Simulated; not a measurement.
# Cl6F2SbI3, PBE: a self-consistent calculation at fixed positions

Program: an electronic-structure code (development build), plane waves with its own PAW datasets. The cell is a known structure type with other elements put in, then strained and with its atoms displaced. It was generated, and needn't be a real material.

## Input

Lengths are in Å, energies in eV and positions fractional. Keys for the starting density, mixing and convergence are left out.

```yaml
crystal:
  lattice:
    - [6.853594, 0.035474, 0.002374]
    - [1.105294, 6.796553, 0.019365]
    - [0.912341, 0.147908, 7.270047]
  atoms:
    - { symbol: Cl, position: [0.710619, 0.672482, 0.41956] }
    - { symbol: Cl, position: [0.295141, 0.323848, 0.561957] }
    - { symbol: Cl, position: [0.8422, 0.220409, 0.511461] }
    - { symbol: Cl, position: [0.143828, 0.780749, 0.508804] }
    - { symbol: F, position: [0.494629, 0.253814, 0.905627] }
    - { symbol: F, position: [0.510948, 0.746677, 0.091232] }
    - { symbol: Sb, position: [0.974016, 0.514078, 0.504194] }
    - { symbol: I, position: [0.643684, 0.240736, 0.166035] }
    - { symbol: I, position: [0.354199, 0.767214, 0.822751] }
    - { symbol: I, position: [0.00823, 0.004923, 0.004677] }
    - { symbol: Cl, position: [0.096134, 0.476915, 0.198665] }
    - { symbol: Cl, position: [0.895964, 0.541553, 0.791574] }
kpoints:
  mp_grid: { grid: [3, 3, 3], shift: [0.5, 0.0, 0.5] }
magnetization:
  spin_polarized: false
scf:
  occupations: { method: fermi_dirac }
  lower_state_search: "off"
hamiltonian:
  pseudopotentials: { kind: paw }
  xc: pbe
basis:
  ecutwfc: 420
```

## Result

- Free energy: -37115.7043 eV per cell, -3092.9754 eV per atom (its zero depends on the PAW datasets)
- Energy extrapolated to zero smearing: -37115.6931 eV per cell
- Valence electrons: 122
- k-points at the start of the run: 14
- Spin: not polarised

Electrons near each atom are the smooth valence density's integral over a sphere (radii in Å: Cl 1.28, F 0.96, Sb 1.40, I 1.40). The spheres may overlap, only waves up to 11 Å⁻¹ are summed, and the values aren't ionic charges.

| Atom | Electrons |
|---|---|
| Cl 1 | 6.41 |
| Cl 2 | 6.20 |
| Cl 3 | 6.22 |
| Cl 4 | 6.23 |
| F 5 | 6.53 |
| F 6 | 6.53 |
| Sb 7 | 13.86 |
| I 8 | 14.80 |
| I 9 | 14.80 |
| I 10 | 14.97 |
| Cl 11 | 6.27 |
| Cl 12 | 6.40 |

Long-wave Fourier components of the smooth valence density, as its integral over the cell times exp(-iG·r), in electrons:

| h k l | d, Å | Re | Im |
|---|---|---|---|
| 0 0 1 | 7.269 | 7.70 | 0.75 |
| 0 1 0 | 6.789 | -11.0 | 1.15 |
| 1 0 0 | 6.710 | 9.79 | 1.95 |
| 1 0 1 | 5.254 | -0.24 | -1.97 |
| 1 1 0 | 5.213 | 13.4 | -1.56 |
| 0 1 1 | 5.018 | 11.2 | -1.35 |
| 0 1 -1 | 4.907 | 39.7 | -2.12 |
| 1 0 -1 | 4.661 | -34.3 | -1.87 |
| 1 1 1 | 4.476 | 37.2 | -0.05 |
| 1 -1 0 | 4.428 | -22.1 | -4.89 |
| 1 1 -1 | 4.031 | 17.6 | -0.56 |
| 1 -1 1 | 3.894 | 10.6 | 0.55 |
| 1 -1 -1 | 3.678 | 8.73 | 3.86 |
| 0 0 2 | 3.635 | 20.0 | -3.03 |

This state isn't known to be the ground state.
